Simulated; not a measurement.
# Na2NB2, revPBE: a self-consistent calculation at fixed positions

Program: an electronic-structure code (development build), plane waves with its own PAW datasets. The cell is a known structure type with other elements put in, at an estimated volume. It was generated, and needn't be a real material.

## Input

Lengths are in Å, energies in eV and positions fractional. Keys for the starting density, mixing and convergence are left out.

```yaml
crystal:
  lattice:
    - [3.219779, 0.0, 0.0]
    - [1.609889, -6.060627, 0.0]
    - [0.0, 0.0, -3.147706]
  atoms:
    - { symbol: Na, position: [0.14596, 0.70808, 0.0] }
    - { symbol: Na, position: [0.85404, 0.29192, 0.0] }
    - { symbol: "N", position: [0.5, 0.0, 0.5] }
    - { symbol: B, position: [0.7068, 0.5864, 0.5] }
    - { symbol: B, position: [0.2932, 0.4136, 0.5] }
kpoints:
  mp_grid: { grid: [6, 3, 6], shift: [0.5, 0.5, 0.5] }
magnetization:
  spin_polarized: false
scf:
  occupations: { method: fermi_dirac }
  lower_state_search: "off"
hamiltonian:
  pseudopotentials: { kind: paw }
  xc: revpbe
basis:
  ecutwfc: 420
```

## Result

- Free energy: -3667.2384 eV per cell, -733.4477 eV per atom (its zero depends on the PAW datasets)
- Energy extrapolated to zero smearing: -3667.1918 eV per cell
- Valence electrons: 29
- k-points at the start of the run: 27
- Spin: not polarised

Electrons near each atom are the smooth valence density's integral over a sphere (radii in Å: Na 1.40, N 1.02, B 1.15). The spheres may overlap, only waves up to 11 Å⁻¹ are summed, and the values aren't ionic charges.

| Atom | Electrons |
|---|---|
| Na 1 | 8.75 |
| Na 2 | 8.75 |
| N 3 | 4.23 |
| B 4 | 2.64 |
| B 5 | 2.64 |

Long-wave Fourier components of the smooth valence density, as its integral over the cell times exp(-iG·r), in electrons:

| h k l | d, Å | Re | Im |
|---|---|---|---|
| 0 1 0 | 6.061 | -3.88 | 0.00 |
| 0 0 1 | 3.148 | 7.22 | 0.00 |
| 1 0 0 | 3.112 | 4.13 | 0.00 |
| 1 1 0 | 3.112 | 4.13 | 0.00 |
| 0 2 0 | 3.030 | -6.80 | 0.00 |
| 0 1 1 | 2.793 | -4.33 | 0.00 |
| 0 1 -1 | 2.793 | -4.33 | 0.00 |
| 1 2 0 | 2.518 | -12.8 | 0.00 |
| 1 -1 0 | 2.518 | -12.8 | 0.00 |
| 1 0 1 | 2.213 | 9.48 | 0.00 |
| 1 0 -1 | 2.213 | 9.48 | 0.00 |
| 1 1 1 | 2.213 | 9.48 | 0.00 |
| 1 1 -1 | 2.213 | 9.48 | 0.00 |
| 0 2 1 | 2.183 | -12.7 | 0.00 |

This state isn't known to be the ground state.
